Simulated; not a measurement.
# Ge2Ag2Ba, PBE: a self-consistent calculation at fixed positions

Program: an electronic-structure code (development build), plane waves with its own PAW datasets. The cell is strained, with displaced atoms. It was generated, and needn't be a real material.

## Input

Lengths are in Å, energies in eV and positions fractional. Keys for the starting density, mixing and convergence are left out.

```yaml
crystal:
  lattice:
    - [-0.022288, 4.60293, 0.004319]
    - [4.558932, -0.022288, -0.004487]
    - [2.273558, 2.28528, -5.383322]
  atoms:
    - { symbol: Ge, position: [0.360308, 0.377975, 0.230591] }
    - { symbol: Ge, position: [0.636346, 0.631653, 0.786355] }
    - { symbol: Ag, position: [0.774629, 0.269337, 0.500133] }
    - { symbol: Ag, position: [0.275283, 0.779823, 0.49607] }
    - { symbol: Ba, position: [0.978746, 0.962229, 0.98362] }
kpoints:
  mp_grid: { grid: [4, 4, 4], shift: [0.5, 0.5, 0.5] }
magnetization:
  spin_polarized: false
scf:
  occupations: { method: fermi_dirac }
  lower_state_search: "off"
hamiltonian:
  pseudopotentials: { kind: paw }
  xc: pbe
basis:
  ecutwfc: 420
```

## Result

- Free energy: -29721.8664 eV per cell, -5944.3733 eV per atom (its zero depends on the PAW datasets)
- Energy extrapolated to zero smearing: -29721.8379 eV per cell
- Valence electrons: 76
- k-points at the start of the run: 32
- Spin: not polarised

Electrons near each atom are the smooth valence density's integral over a sphere (radii in Å: Ge 1.40, Ag 1.40, Ba 1.40). The spheres may overlap, only waves up to 11 Å⁻¹ are summed, and the values aren't ionic charges.

| Atom | Electrons |
|---|---|
| Ge 1 | 12.99 |
| Ge 2 | 12.96 |
| Ag 3 | 18.09 |
| Ag 4 | 18.08 |
| Ba 5 | 7.43 |

Long-wave Fourier components of the smooth valence density, as its integral over the cell times exp(-iG·r), in electrons:

| h k l | d, Å | Re | Im |
|---|---|---|---|
| 0 0 1 | 5.383 | -22.0 | 0.09 |
| 1 0 0 | 4.235 | -9.28 | 0.61 |
| 1 0 1 | 4.229 | -14.6 | 2.19 |
| 0 1 1 | 4.201 | -14.1 | 3.50 |
| 0 1 0 | 4.195 | -9.50 | 1.64 |
| 1 -1 0 | 3.255 | -2.64 | 0.48 |
| 1 1 1 | 3.223 | -2.61 | 8.15 |
| 1 0 -1 | 2.833 | 15.3 | 0.79 |
| 1 0 2 | 2.828 | 9.82 | 0.30 |
| 0 1 2 | 2.822 | 10.5 | 0.22 |
| 0 1 -1 | 2.817 | 12.7 | 0.83 |
| 1 -1 -1 | 2.789 | 28.7 | -0.76 |
| 1 -1 1 | 2.782 | 31.2 | 0.18 |
| 1 1 2 | 2.766 | 33.0 | -6.19 |

This state isn't known to be the ground state.
